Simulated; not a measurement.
# F4Nd2Ag4, PBE +U: a self-consistent calculation at fixed positions

Program: an electronic-structure code (development build), plane waves with its own PAW datasets. The cell is a known structure type with other elements put in, at an estimated volume. It was generated, and needn't be a real material.

## Input

Lengths are in Å, energies in eV and positions fractional. Keys for the starting density, mixing and convergence are left out.

```yaml
crystal:
  lattice:
    - [4.11774228, 4.11774228, 0.0]
    - [6.17661392, 2.05887164, -5.15808539]
    - [2.05887164, 6.17661392, -5.15808539]
  atoms:
    - { symbol: F, position: [0.256, 0.122, 0.122] }
    - { symbol: F, position: [0.756, 0.622, 0.622] }
    - { symbol: F, position: [0.244, 0.378, 0.378] }
    - { symbol: F, position: [0.744, 0.878, 0.878] }
    - { symbol: Nd, position: [0.0, 0.0, 0.0], spin: 3.0 }
    - { symbol: Nd, position: [0.5, 0.5, 0.5], spin: 3.0 }
    - { symbol: Ag, position: [0.25, 0.0, 0.5] }
    - { symbol: Ag, position: [0.75, 0.5, 0.0] }
    - { symbol: Ag, position: [0.25, 0.5, 0.0] }
    - { symbol: Ag, position: [0.75, 0.0, 0.5] }
kpoints:
  mp_grid: { grid: [5, 4, 4], shift: [0.0, 0.5, 0.5] }
magnetization:
  spin_polarized: true
scf:
  occupations: { method: fermi_dirac }
  lower_state_search: full
hamiltonian:
  pseudopotentials: { kind: paw }
  xc: pbe
  hubbard:
    projectors: all-electron-ortho-atomic
    sites: [{ species: Nd, l: f, u_eff: 4.16 }]
    double_counting: amf
total_charge: 2
basis:
  ecutwfc: 420
```

## Result

- Free energy: -48289.9419 eV per cell, -4828.9942 eV per atom (its zero depends on the PAW datasets)
- Energy extrapolated to zero smearing: -48289.8520 eV per cell
- Valence electrons: 130
- k-points at the start of the run: 40 (the crystal's symmetry wasn't imposed)
- Spin: collinear
- Total spin moment of the cell: about 0.6 μB

Electrons near each atom are the smooth valence density's integral over a sphere (radii in Å: F 0.96, Nd 1.40, Ag 1.40). The spheres may overlap, only waves up to 11 Å⁻¹ are summed, and the values aren't ionic charges. The spin moments are the program's own, from other spheres that don't overlap.

| Atom | Electrons | Spin moment, μB |
|---|---|---|
| F 1 | 6.60 | 0.00 |
| F 2 | 6.60 | 0.00 |
| F 3 | 6.60 | 0.00 |
| F 4 | 6.60 | 0.00 |
| Nd 5 | 11.38 | 0.29 |
| Nd 6 | 11.38 | 0.29 |
| Ag 7 | 17.92 | 0.00 |
| Ag 8 | 17.92 | 0.00 |
| Ag 9 | 17.92 | 0.00 |
| Ag 10 | 17.92 | 0.00 |

Long-wave Fourier components of the smooth valence density, as its integral over the cell times exp(-iG·r), in electrons:

| h k l | d, Å | Re | Im |
|---|---|---|---|
| 0 1 1 | 5.158 | -43.8 | 0.00 |
| 1 1 2 | 3.824 | -0.55 | 0.00 |
| 1 2 1 | 3.824 | -0.56 | 0.00 |
| 1 0 1 | 3.824 | -0.55 | 0.00 |
| 1 1 0 | 3.824 | -0.56 | 0.00 |
| 0 1 -1 | 2.912 | -14.8 | 0.00 |
| 2 2 2 | 2.912 | -14.8 | 0.00 |
| 1 2 3 | 2.639 | 24.6 | 0.00 |
| 1 3 2 | 2.639 | 24.6 | 0.00 |
| 1 0 -1 | 2.639 | 24.6 | 0.00 |
| 1 -1 0 | 2.639 | 24.6 | 0.00 |
| 0 2 2 | 2.579 | 35.6 | 0.00 |
| 2 3 3 | 2.536 | 55.6 | 0.00 |
| 0 0 2 | 2.536 | 55.6 | 0.00 |

This state isn't known to be the ground state. An open f shell has many self-consistent states, and a run often ends in a higher one.
